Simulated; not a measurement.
# B4Tm, PBE +U: a self-consistent calculation at fixed positions

Program: an electronic-structure code (development build), plane waves with its own PAW datasets. The cell is a crystal's, with a point defect. It was generated, and needn't be a real material.

## Input

Lengths are in Å, energies in eV and positions fractional. Keys for the starting density, mixing and convergence are left out.

```yaml
crystal:
  lattice:
    - [3.356281, 0.004208, -3.581702]
    - [-1.68139, 2.909318, -0.006424]
    - [3.364306, -0.007079, 3.589179]
  atoms:
    - { symbol: B, position: [0.418147, 0.668789, 0.928345] }
    - { symbol: B, position: [0.911731, 0.659421, 0.408199] }
    - { symbol: B, position: [0.069032, 0.328399, 0.574899] }
    - { symbol: B, position: [0.578998, 0.35434, 0.092696] }
    - { symbol: Tm, position: [0.007129, 0.012479, 0.006419], spin: 2.0 }
kpoints:
  mp_grid: { grid: [4, 6, 4], shift: [0.5, 0.0, 0.0] }
magnetization:
  spin_polarized: true
scf:
  occupations: { method: fermi_dirac }
hamiltonian:
  pseudopotentials: { kind: paw }
  xc: pbe
  hubbard:
    projectors: all-electron-ortho-atomic
    sites: [{ species: Tm, l: f, u_eff: 2.05 }]
basis:
  ecutwfc: 420
```

## Result

- Free energy: -13532.6356 eV per cell, -2706.5271 eV per atom (its zero depends on the PAW datasets)
- Energy extrapolated to zero smearing: -13532.5812 eV per cell
- Valence electrons: 35
- k-points at the start of the run: 48
- Spin: collinear
- Total spin moment of the cell: about 1.7 μB

Electrons near each atom are the smooth valence density's integral over a sphere (radii in Å: B 1.15, Tm 1.40). The spheres may overlap, only waves up to 11 Å⁻¹ are summed, and the values aren't ionic charges. The spin moments are the program's own, from other spheres that don't overlap.

| Atom | Electrons | Spin moment, μB |
|---|---|---|
| B 1 | 2.66 | 0.00 |
| B 2 | 2.74 | 0.00 |
| B 3 | 2.65 | 0.00 |
| B 4 | 2.73 | 0.00 |
| Tm 5 | 20.99 | 1.68 |

Eigenvalues of the Hubbard occupation matrices (spin up; spin down):

- Tm 5 4f: 0.99 0.99 1.00 1.00 1.00 1.00 1.00; 0.03 0.32 0.98 0.99 0.99 1.00 1.00

Long-wave Fourier components of the smooth valence density, as its integral over the cell times exp(-iG·r), in electrons:

| h k l | d, Å | Re | Im |
|---|---|---|---|
| 0 0 1 | 4.519 | 18.8 | -1.22 |
| 1 0 0 | 4.517 | 18.8 | -0.65 |
| 1 0 -1 | 3.585 | 10.3 | -0.37 |
| 0 1 -1 | 3.047 | 15.6 | -0.64 |
| 1 -1 0 | 3.038 | 15.8 | 0.50 |
| 1 -1 1 | 2.911 | 13.2 | -0.20 |
| 1 0 1 | 2.909 | 12.7 | -1.41 |
| 0 1 0 | 2.909 | 12.7 | -1.15 |
| 0 1 -2 | 2.264 | 14.2 | 0.03 |
| 1 1 -1 | 2.262 | 14.3 | -1.01 |
| 0 0 2 | 2.259 | 14.4 | -1.05 |
| 2 0 0 | 2.258 | 14.5 | -1.05 |
| 2 -1 0 | 2.256 | 14.1 | -0.01 |
| 1 -1 -1 | 2.255 | 14.4 | 1.06 |

This state isn't known to be the ground state. An open f shell has many self-consistent states, and a run often ends in a higher one.
